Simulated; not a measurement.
# N3O6CdCs, PBE: a self-consistent calculation at fixed positions

Program: an electronic-structure code (development build), plane waves with its own PAW datasets. The cell is a slab in vacuum. It was generated, and needn't be a real material.

## Input

Lengths are in Å, energies in eV and positions fractional. Keys for the starting density, mixing and convergence are left out.

```yaml
crystal:
  lattice:
    - [7.75901, 0.0, 0.0]
    - [3.824927, -6.723745, 0.0]
    - [0.0, 0.0, 14.611194]
  atoms:
    - { symbol: "N", position: [0.962308, 0.351487, 0.082585] }
    - { symbol: "N", position: [0.88982, 0.902594, 0.106775] }
    - { symbol: "N", position: [0.373155, 0.947342, 0.065093] }
    - { symbol: O, position: [0.795023, 0.402835, 0.131361] }
    - { symbol: O, position: [0.833326, 0.967902, 0.03359] }
    - { symbol: O, position: [0.497467, 0.751138, 0.065486] }
    - { symbol: Cd, position: [0.735912, 0.725132, 0.188767] }
    - { symbol: O, position: [0.017241, 0.487467, 0.053599] }
    - { symbol: O, position: [0.058382, 0.846601, 0.129138] }
    - { symbol: O, position: [0.373524, 0.048948, 0.129177] }
    - { symbol: Cs, position: [0.431193, 0.413591, 0.088998] }
kpoints:
  mp_grid: { grid: [3, 3, 1], shift: [0.5, 0.5, 0.0] }
magnetization:
  spin_polarized: false
scf:
  occupations: { method: fermi_dirac }
  lower_state_search: "off"
hamiltonian:
  pseudopotentials: { kind: paw }
  xc: pbe
basis:
  ecutwfc: 420
```

## Result

- Free energy: -18470.5912 eV per cell, -1679.1447 eV per atom (its zero depends on the PAW datasets)
- Energy extrapolated to zero smearing: -18470.5814 eV per cell
- Valence electrons: 80
- k-points at the start of the run: 5
- Spin: not polarised

Electrons near each atom are the smooth valence density's integral over a sphere (radii in Å: N 1.02, O 0.95, Cd 1.40, Cs 1.40). The spheres may overlap, only waves up to 11 Å⁻¹ are summed, and the values aren't ionic charges.

| Atom | Electrons |
|---|---|
| N 1 | 5.23 |
| N 2 | 6.51 |
| N 3 | 5.79 |
| O 4 | 5.72 |
| O 5 | 6.09 |
| O 6 | 5.76 |
| Cd 7 | 18.47 |
| O 8 | 5.65 |
| O 9 | 6.04 |
| O 10 | 5.95 |
| Cs 11 | 6.69 |

Long-wave Fourier components of the smooth valence density, as its integral over the cell times exp(-iG·r), in electrons:

| h k l | d, Å | Re | Im |
|---|---|---|---|
| 0 0 1 | 14.611 | 56.3 | -48.4 |
| 0 0 2 | 7.306 | 9.14 | -58.3 |
| 1 0 0 | 6.744 | 2.67 | 19.3 |
| 0 1 0 | 6.724 | 0.68 | 20.8 |
| 1 1 0 | 6.697 | -18.4 | -7.66 |
| 1 0 1 | 6.123 | 19.0 | 7.38 |
| 1 0 -1 | 6.123 | -13.5 | 8.75 |
| 0 1 1 | 6.108 | 18.4 | 10.3 |
| 0 1 -1 | 6.108 | -15.3 | 8.84 |
| 1 1 1 | 6.088 | -14.8 | 11.1 |
| 1 1 -1 | 6.088 | -1.55 | -19.1 |
| 1 0 2 | 4.955 | 14.0 | -12.4 |
| 1 0 -2 | 4.955 | -9.25 | -8.56 |
| 0 1 2 | 4.947 | 15.6 | -9.42 |

This state isn't known to be the ground state.
